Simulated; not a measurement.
# Sc2Au2, r2SCAN: a self-consistent calculation at fixed positions

Program: an electronic-structure code (development build), plane waves with its own PAW datasets. The cell is disordered. It was generated, and needn't be a real material.

## Input

Lengths are in Å, energies in eV and positions fractional. Keys for the starting density, mixing and convergence are left out.

```yaml
crystal:
  lattice:
    - [4.790964, 0.251239, 0.084207]
    - [0.265159, 4.83444, 0.758134]
    - [0.507336, -0.711251, 3.489694]
  atoms:
    - { symbol: Sc, position: [0.715501, 0.186244, 0.198979] }
    - { symbol: Sc, position: [0.194586, 0.079191, 0.623081] }
    - { symbol: Au, position: [0.453167, 0.569083, 0.742937] }
    - { symbol: Au, position: [0.922418, 0.656258, 0.942961] }
kpoints:
  mp_grid: { grid: [4, 4, 5], shift: [0.5, 0.0, 0.5] }
magnetization:
  spin_polarized: false
scf:
  occupations: { method: fermi_dirac, width: 0.0169 }
  lower_state_search: "off"
hamiltonian:
  pseudopotentials: { kind: paw }
  xc: r2scan
basis:
  ecutwfc: 500
```

## Result

- Free energy: -30608.1232 eV per cell, -7652.0308 eV per atom (its zero depends on the PAW datasets)
- Energy extrapolated to zero smearing: -30608.1211 eV per cell
- Valence electrons: 60
- k-points at the start of the run: 40
- Spin: not polarised

Electrons near each atom are the smooth valence density's integral over a sphere (radii in Å: Sc 1.40, Au 1.40). The spheres may overlap, only waves up to 11 Å⁻¹ are summed, and the values aren't ionic charges.

| Atom | Electrons |
|---|---|
| Sc 1 | 9.65 |
| Sc 2 | 9.59 |
| Au 3 | 18.10 |
| Au 4 | 18.08 |

Long-wave Fourier components of the smooth valence density, as its integral over the cell times exp(-iG·r), in electrons:

| h k l | d, Å | Re | Im |
|---|---|---|---|
| 0 1 0 | 4.865 | -12.1 | 7.64 |
| 1 0 0 | 4.714 | -0.04 | 3.07 |
| 1 1 0 | 3.599 | 6.33 | 1.62 |
| 0 0 1 | 3.553 | 9.14 | 16.3 |
| 1 -1 0 | 3.206 | 6.50 | -7.29 |
| 1 0 1 | 3.071 | 20.1 | 6.72 |
| 0 1 -1 | 2.946 | 2.95 | 20.2 |
| 0 1 1 | 2.798 | -19.0 | -1.96 |
| 1 0 -1 | 2.650 | -2.74 | 14.4 |
| 1 1 1 | 2.631 | -0.25 | 11.6 |
| 1 -1 1 | 2.565 | -5.53 | 8.37 |
| 1 1 -1 | 2.437 | -12.4 | 6.91 |
| 0 2 0 | 2.432 | 1.67 | -23.7 |
| 2 0 0 | 2.357 | 4.19 | 7.14 |

This state isn't known to be the ground state.
